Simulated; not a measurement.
# ReO5MgSr2, a composed functional: a self-consistent calculation at fixed positions

Program: an electronic-structure code (development build), plane waves with its own PAW datasets. The cell is a crystal's, with a point defect. It was generated, and needn't be a real material.

## Input

Lengths are in Å, energies in eV and positions fractional. Keys for the starting density, mixing and convergence are left out.

```yaml
crystal:
  lattice:
    - [-0.085939, 5.641227, -0.000853]
    - [5.691163, -0.085939, 0.000836]
    - [2.802017, 2.77825, -4.032691]
  atoms:
    - { symbol: Re, position: [0.989112, 0.014106, 0.001678] }
    - { symbol: O, position: [0.262656, 0.248081, 0.027186] }
    - { symbol: O, position: [0.245586, 0.719525, 0.995394] }
    - { symbol: O, position: [0.779047, 0.238583, 0.980143] }
    - { symbol: Mg, position: [0.537134, 0.545308, 0.95126] }
    - { symbol: O, position: [0.229245, 0.276331, 0.492895] }
    - { symbol: O, position: [0.737671, 0.741989, 0.496062] }
    - { symbol: Sr, position: [0.754492, 0.26919, 0.470691] }
    - { symbol: Sr, position: [0.262523, 0.761363, 0.497196] }
kpoints:
  mp_grid: { grid: [4, 4, 5], shift: [0.5, 0.5, 0.0] }
magnetization:
  spin_polarized: false
scf:
  occupations: { method: fermi_dirac }
  lower_state_search: "off"
hamiltonian:
  pseudopotentials: { kind: paw }
  xc:
    exchange: { pbe: { weight: 1.0, kappa: 0.625, mu: 0.111 } }
    correlation: lyp
basis:
  ecutwfc: 420
```

## Result

- Free energy: -22347.0605 eV per cell, -2483.0067 eV per atom (its zero depends on the PAW datasets)
- Energy extrapolated to zero smearing: -22346.9496 eV per cell
- Valence electrons: 75
- k-points at the start of the run: 40
- Spin: not polarised

Electrons near each atom are the smooth valence density's integral over a sphere (radii in Å: Re 1.40, O 0.95, Mg 1.40, Sr 1.40). The spheres may overlap, only waves up to 11 Å⁻¹ are summed, and the values aren't ionic charges.

| Atom | Electrons |
|---|---|
| Re 1 | 14.07 |
| O 2 | 5.61 |
| O 3 | 5.62 |
| O 4 | 5.77 |
| Mg 5 | 9.99 |
| O 6 | 5.60 |
| O 7 | 5.71 |
| Sr 8 | 8.02 |
| Sr 9 | 8.03 |

Long-wave Fourier components of the smooth valence density, as its integral over the cell times exp(-iG·r), in electrons:

| h k l | d, Å | Re | Im |
|---|---|---|---|
| 0 1 0 | 4.650 | 1.07 | -3.89 |
| 0 1 1 | 4.648 | 2.06 | -6.50 |
| 1 0 1 | 4.622 | 3.22 | -5.30 |
| 1 0 0 | 4.621 | 3.68 | -2.91 |
| 1 -1 0 | 4.067 | 11.1 | 4.85 |
| 0 0 1 | 4.033 | 10.7 | 0.60 |
| 1 1 1 | 3.946 | 21.0 | 2.16 |
| 1 -1 1 | 2.864 | 9.86 | 3.17 |
| 1 -1 -1 | 2.863 | 10.5 | 0.70 |
| 0 2 1 | 2.845 | 18.7 | -6.95 |
| 1 1 2 | 2.820 | 18.6 | 3.41 |
| 1 1 0 | 2.820 | 17.5 | -4.45 |
| 2 0 1 | 2.820 | 18.6 | 4.06 |
| 1 -2 0 | 2.450 | -0.69 | 2.78 |

This state isn't known to be the ground state.
